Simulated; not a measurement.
# SiI2, a composed functional: a self-consistent calculation at fixed positions

Program: an electronic-structure code (development build), plane waves with its own PAW datasets. The cell is a known structure type with other elements put in, at an estimated volume. It was generated, and needn't be a real material.

## Input

Lengths are in Å, energies in eV and positions fractional. Keys for the starting density, mixing and convergence are left out.

```yaml
crystal:
  lattice:
    - [2.116529, 3.665934, 0.0]
    - [-2.116529, 3.665934, 0.0]
    - [0.0, 0.0, 6.855202]
  atoms:
    - { symbol: Si, position: [0.0, 0.0, 0.0] }
    - { symbol: I, position: [0.3333, 0.3334, 0.25] }
    - { symbol: I, position: [0.6667, 0.6666, 0.75] }
kpoints:
  mp_grid: { grid: [3, 3, 2], shift: [0, 0, 0] }
magnetization:
  spin_polarized: false
scf:
  occupations: { method: fermi_dirac }
hamiltonian:
  pseudopotentials: { kind: paw }
  xc:
    exchange: pbe
    correlation: pbe
    exx: [{ coeff: 0.342, omega: 1.177 }, { coeff: 0.034 }]
basis:
  ecutwfc: 420
```

## Result

The hybrid ran on the mesh above. Its free energy and density were then corrected to a 5×5×3 mesh, by adding the change that a PBE run showed between the two meshes.

- Free energy: -15672.5530 eV per cell, -5224.1843 eV per atom (its zero depends on the PAW datasets)
- Valence electrons: 38
- k-points at the start of the run: 8
- Spin: not polarised

Electrons near each atom are the smooth valence density's integral over a sphere (radii in Å: Si 1.40, I 1.40). The spheres may overlap, only waves up to 11 Å⁻¹ are summed, and the values aren't ionic charges.

| Atom | Electrons |
|---|---|
| Si 1 | 2.71 |
| I 2 | 15.05 |
| I 3 | 15.05 |

Long-wave Fourier components of the smooth valence density, as its integral over the cell times exp(-iG·r), in electrons:

| h k l | d, Å | Re | Im |
|---|---|---|---|
| 0 0 1 | 6.855 | 3.00 | 0.00 |
| 0 1 0 | 3.666 | -10.2 | 0.00 |
| 1 0 0 | 3.666 | -10.2 | 0.00 |
| 1 1 0 | 3.666 | -10.2 | 0.00 |
| 0 0 2 | 3.428 | -21.1 | 0.00 |
| 0 1 1 | 3.233 | -17.4 | 0.00 |
| 0 1 -1 | 3.233 | 19.7 | 0.00 |
| 1 0 1 | 3.233 | -17.4 | 0.00 |
| 1 0 -1 | 3.233 | 19.7 | 0.00 |
| 1 1 1 | 3.233 | 19.7 | 0.00 |
| 1 1 -1 | 3.233 | -17.4 | 0.00 |
| 0 1 2 | 2.504 | 8.91 | 0.00 |
| 0 1 -2 | 2.504 | 8.99 | 0.00 |
| 1 0 2 | 2.504 | 8.90 | 0.00 |

This state isn't known to be the ground state.
